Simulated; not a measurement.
# PrTlSe2, r2SCAN +U: a self-consistent calculation at fixed positions

Program: an electronic-structure code (development build), plane waves with its own PAW datasets. The cell is a known structure type with other elements put in, at an estimated volume. It was generated, and needn't be a real material.

## Input

Lengths are in Å, energies in eV and positions fractional. Keys for the starting density, mixing and convergence are left out.

```yaml
crystal:
  lattice:
    - [1.28930904, -4.15223445, 0.0]
    - [0.0, 2.27628052, -3.70431297]
    - [6.04154161, 4.15223445, 0.0]
  atoms:
    - { symbol: Pr, position: [0.0, 0.0, 0.0] }
    - { symbol: Tl, position: [0.5, 0.5, 0.5] }
    - { symbol: Se, position: [0.26, 0.74, 0.78] }
    - { symbol: Se, position: [0.74, 0.26, 0.22] }
kpoints:
  mp_grid: { grid: [5, 5, 3], shift: [0.5, 0.5, 0.0] }
magnetization:
  spin_polarized: false
scf:
  occupations: { method: fermi_dirac, width: 0.0203 }
hamiltonian:
  pseudopotentials: { kind: paw }
  xc: r2scan
  hubbard:
    projectors: all-electron-ortho-atomic
    sites: [{ species: Pr, l: f, u_eff: 3.48 }]
basis:
  ecutwfc: 500
```

## Result

- Free energy: -29367.5537 eV per cell, -7341.8884 eV per atom (its zero depends on the PAW datasets)
- Energy extrapolated to zero smearing: -29367.5537 eV per cell
- Valence electrons: 58
- k-points at the start of the run: 24
- Spin: not polarised

Electrons near each atom are the smooth valence density's integral over a sphere (radii in Å: Pr 1.40, Tl 1.40, Se 1.40). The spheres may overlap, only waves up to 11 Å⁻¹ are summed, and the values aren't ionic charges.

| Atom | Electrons |
|---|---|
| Pr 1 | 10.31 |
| Tl 2 | 11.25 |
| Se 3 | 15.14 |
| Se 4 | 15.14 |

Eigenvalues of the Hubbard occupation matrices (for one spin):

- Pr 1 4f: 0.01 0.01 0.01 0.02 0.02 0.04 1.00

Long-wave Fourier components of the smooth valence density, as its integral over the cell times exp(-iG·r), in electrons:

| h k l | d, Å | Re | Im |
|---|---|---|---|
| 0 0 1 | 6.888 | 4.93 | 0.00 |
| 0 1 0 | 3.704 | -2.86 | 0.00 |
| 1 -1 -1 | 3.704 | -2.86 | 0.00 |
| 1 0 0 | 3.704 | -2.86 | 0.00 |
| 1 0 -1 | 3.538 | -9.06 | 0.00 |
| 0 1 1 | 3.538 | -9.06 | 0.00 |
| 1 -1 0 | 3.538 | -9.06 | 0.00 |
| 0 0 2 | 3.444 | -7.48 | 0.00 |
| 0 1 -1 | 3.043 | 34.2 | 0.00 |
| 1 0 1 | 3.043 | 34.2 | 0.00 |
| 1 -1 -2 | 3.043 | 34.2 | 0.00 |
| 0 1 2 | 2.783 | -7.86 | 0.00 |
| 1 0 -2 | 2.783 | -7.86 | 0.00 |
| 1 -1 1 | 2.783 | -7.85 | 0.00 |

This state isn't known to be the ground state.
